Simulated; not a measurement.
# Fe2S2, LDA with spin-orbit coupling: a self-consistent calculation at fixed positions

Program: an electronic-structure code (development build), plane waves with its own PAW datasets. The cell is a known structure type with other elements put in, at an estimated volume. It was generated, and needn't be a real material.

## Input

Lengths are in Å, energies in eV and positions fractional. Keys for the starting density, mixing and convergence are left out.

```yaml
crystal:
  lattice:
    - [2.665761, 5.331522, 2.665761]
    - [2.665761, 0.0, 2.665761]
    - [-2.665761, 0.0, 2.665761]
  atoms:
    - { symbol: Fe, position: [0.0, 0.0, 0.0], spin: 4, spin_axis: [-0.70711, 0.0, 0.70711] }
    - { symbol: Fe, position: [0.5, 0.0, 0.5], spin: -4, spin_axis: [-0.70711, 0.0, 0.70711] }
    - { symbol: S, position: [0.25, 0.25, 0.0] }
    - { symbol: S, position: [0.75, 0.25, 0.5] }
kpoints:
  mp_grid: { grid: [4, 6, 5], shift: [0.0, 0.5, 0.5] }
magnetization:
  noncollinear: true
  spin_orbit: true
scf:
  occupations: { method: fermi_dirac }
hamiltonian:
  pseudopotentials: { kind: paw_fr }
  xc: lda
basis:
  ecutwfc: 420
```

## Result

- Free energy: -10580.0459 eV per cell, -2645.0115 eV per atom (its zero depends on the PAW datasets)
- Energy extrapolated to zero smearing: -10579.9475 eV per cell
- Valence electrons: 44
- k-points at the start of the run: 36
- Spin: spinor wavefunctions
- Total spin moment of the cell: about (0.0, 0.0, 0.0) μB

Electrons near each atom are the smooth valence density's integral over a sphere (radii in Å: Fe 1.40, S 1.32). The spheres may overlap, only waves up to 11 Å⁻¹ are summed, and the values aren't ionic charges. The spin moments are the program's own, under a smooth weight round each atom that overlaps its neighbours', so an atom can show some of a neighbour's spin and they needn't add up to the total.

| Atom | Electrons | Spin moment (x, y, z), μB |
|---|---|---|
| Fe 1 | 15.61 | -1.81, 0.00, 1.81 |
| Fe 2 | 15.61 | 1.81, 0.00, -1.81 |
| S 3 | 5.46 | 0.00, 0.00, 0.00 |
| S 4 | 5.46 | 0.00, 0.00, 0.00 |

Long-wave Fourier components of the smooth valence density, as the integral over the cell of the density times exp(-iG·r), in electrons:

| h k l | d, Å | Re | Im |
|---|---|---|---|
| 0 1 0 | 3.078 | 23.0 | -5.43 |
| 1 0 1 | 3.078 | 23.0 | -5.43 |
| 1 0 -1 | 3.078 | 23.0 | -5.43 |
| 2 1 0 | 3.078 | 23.0 | 5.43 |
| 1 1 1 | 2.666 | 17.1 | 0.00 |
| 1 1 -1 | 2.666 | 17.1 | 0.00 |
| 2 0 0 | 2.666 | 17.1 | 0.00 |
| 0 0 2 | 1.885 | 17.0 | 0.00 |
| 1 -1 1 | 1.885 | 17.0 | 0.00 |
| 1 -1 -1 | 1.885 | 17.0 | 0.00 |
| 2 2 0 | 1.885 | 17.0 | 0.00 |
| 3 1 1 | 1.885 | 17.0 | 0.00 |
| 3 1 -1 | 1.885 | 17.0 | 0.00 |
| 0 1 -2 | 1.607 | 13.1 | -0.17 |

This state isn't known to be the ground state.
